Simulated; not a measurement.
# SiBaGaO, PBE: a self-consistent calculation at fixed positions

Program: an electronic-structure code (development build), plane waves with its own PAW datasets. The cell is a known structure type with other elements put in, at an estimated volume. It was generated, and needn't be a real material.

## Input

Lengths are in Å, energies in eV and positions fractional. Keys for the starting density, mixing and convergence are left out.

```yaml
crystal:
  lattice:
    - [2.185041, 3.784602, 0.0]
    - [-2.185041, 3.784602, 0.0]
    - [0.0, 0.0, 5.232222]
  atoms:
    - { symbol: Si, position: [0.3333, 0.3334, 0.4437] }
    - { symbol: Ba, position: [0.0, 0.0, 0.0] }
    - { symbol: Ga, position: [0.6667, 0.6666, 0.5432] }
    - { symbol: O, position: [0.6667, 0.6666, 0.873] }
kpoints:
  mp_grid: { grid: [5, 5, 4], shift: [0.0, 0.0, 0.5] }
magnetization:
  spin_polarized: false
scf:
  occupations: { method: methfessel_paxton, width: 0.108 }
  lower_state_search: "off"
hamiltonian:
  pseudopotentials: { kind: paw }
  xc: pbe
basis:
  ecutwfc: 420
```

## Result

- Free energy: -10937.1120 eV per cell, -2734.2780 eV per atom (its zero depends on the PAW datasets)
- Energy extrapolated to zero smearing: -10937.1096 eV per cell
- Valence electrons: 33
- k-points at the start of the run: 30
- Spin: not polarised

Electrons near each atom are the smooth valence density's integral over a sphere (radii in Å: Si 1.40, Ba 1.40, Ga 1.40, O 0.95). The spheres may overlap, only waves up to 11 Å⁻¹ are summed, and the values aren't ionic charges.

| Atom | Electrons |
|---|---|
| Si 1 | 3.17 |
| Ba 2 | 7.40 |
| Ga 3 | 12.71 |
| O 4 | 5.74 |

Long-wave Fourier components of the smooth valence density, as its integral over the cell times exp(-iG·r), in electrons:

| h k l | d, Å | Re | Im |
|---|---|---|---|
| 0 0 1 | 5.232 | -2.74 | 6.00 |
| 0 1 0 | 3.785 | -3.65 | 11.6 |
| 1 0 0 | 3.785 | -3.64 | 11.6 |
| 1 1 0 | 3.785 | -3.64 | -11.6 |
| 0 1 1 | 3.067 | 1.62 | -6.57 |
| 0 1 -1 | 3.067 | 12.2 | -1.26 |
| 1 0 1 | 3.067 | 1.62 | -6.57 |
| 1 0 -1 | 3.067 | 12.2 | -1.26 |
| 1 1 1 | 3.067 | 12.2 | 1.26 |
| 1 1 -1 | 3.067 | 1.62 | 6.57 |
| 0 0 2 | 2.616 | 10.2 | 0.34 |
| 1 -1 0 | 2.185 | 12.3 | -0.01 |
| 1 2 0 | 2.185 | 12.3 | 0.01 |
| 2 1 0 | 2.185 | 12.3 | 0.00 |

This state isn't known to be the ground state.
